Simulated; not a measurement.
# Bi2Ba2S8B2, r2SCAN: a self-consistent calculation at fixed positions

Program: an electronic-structure code (development build), plane waves with its own PAW datasets. The cell is strained, with displaced atoms. It was generated, and needn't be a real material.

## Input

Lengths are in Å, energies in eV and positions fractional. Keys for the starting density, mixing and convergence are left out.

```yaml
crystal:
  lattice:
    - [0.016181, 6.205376, -0.000258]
    - [7.400803, -3.083272, -0.001656]
    - [1.504885, 0.004245, -7.365367]
  atoms:
    - { symbol: Bi, position: [0.462408, 0.903753, 0.269284] }
    - { symbol: Bi, position: [0.56775, 0.096699, 0.729854] }
    - { symbol: Ba, position: [0.803374, 0.638882, 0.710302] }
    - { symbol: Ba, position: [0.181321, 0.362593, 0.306786] }
    - { symbol: S, position: [0.325007, 0.681199, 0.545672] }
    - { symbol: S, position: [0.645793, 0.318331, 0.436393] }
    - { symbol: S, position: [0.978904, 0.934994, 0.32082] }
    - { symbol: S, position: [0.030849, 0.064807, 0.685598] }
    - { symbol: S, position: [0.600082, 0.72346, 0.074419] }
    - { symbol: S, position: [0.862602, 0.277606, 0.936814] }
    - { symbol: S, position: [0.365608, 0.265472, 0.928922] }
    - { symbol: S, position: [0.099031, 0.722204, 0.080117] }
    - { symbol: B, position: [0.878989, 0.793343, 0.142519] }
    - { symbol: B, position: [0.10936, 0.199845, 0.863013] }
kpoints:
  mp_grid: { grid: [3, 3, 3], shift: [0.5, 0.5, 0.0] }
magnetization:
  spin_polarized: false
scf:
  occupations: { method: gaussian, width: 0.0695 }
  lower_state_search: "off"
hamiltonian:
  pseudopotentials: { kind: paw }
  xc: r2scan
basis:
  ecutwfc: 500
```

## Result

- Free energy: -44324.7753 eV per cell, -3166.0554 eV per atom (its zero depends on the PAW datasets)
- Energy extrapolated to zero smearing: -44324.7753 eV per cell
- Valence electrons: 104
- k-points at the start of the run: 14
- Spin: not polarised

Electrons near each atom are the smooth valence density's integral over a sphere (radii in Å: Bi 1.40, Ba 1.40, S 1.32, B 1.15). The spheres may overlap, only waves up to 11 Å⁻¹ are summed, and the values aren't ionic charges.

| Atom | Electrons |
|---|---|
| Bi 1 | 12.76 |
| Bi 2 | 12.71 |
| Ba 3 | 7.32 |
| Ba 4 | 7.33 |
| S 5 | 5.38 |
| S 6 | 5.31 |
| S 7 | 5.48 |
| S 8 | 5.53 |
| S 9 | 5.68 |
| S 10 | 5.43 |
| S 11 | 5.79 |
| S 12 | 5.58 |
| B 13 | 3.49 |
| B 14 | 3.54 |

Long-wave Fourier components of the smooth valence density, as the integral over the cell of the density times exp(-iG·r), in electrons:

| h k l | d, Å | Re | Im |
|---|---|---|---|
| 0 0 1 | 7.365 | -0.20 | -0.92 |
| 0 1 0 | 7.258 | 14.7 | -0.01 |
| 0 1 1 | 5.781 | 14.5 | 0.45 |
| 1 0 0 | 5.716 | -9.62 | 1.83 |
| 1 -1 0 | 5.695 | -8.86 | 1.39 |
| 0 1 -1 | 4.719 | -16.0 | -0.44 |
| 1 0 1 | 4.699 | -7.78 | 1.57 |
| 1 -1 -1 | 4.687 | -6.15 | -0.97 |
| 1 0 -1 | 4.352 | 14.9 | 0.52 |
| 1 -1 1 | 4.343 | 13.3 | -0.26 |
| 1 1 0 | 3.825 | -8.89 | 1.06 |
| 1 -2 0 | 3.807 | -8.95 | 0.85 |
| 0 0 2 | 3.683 | -17.1 | 1.07 |
| 1 1 1 | 3.639 | -12.0 | -0.10 |

This state isn't known to be the ground state.
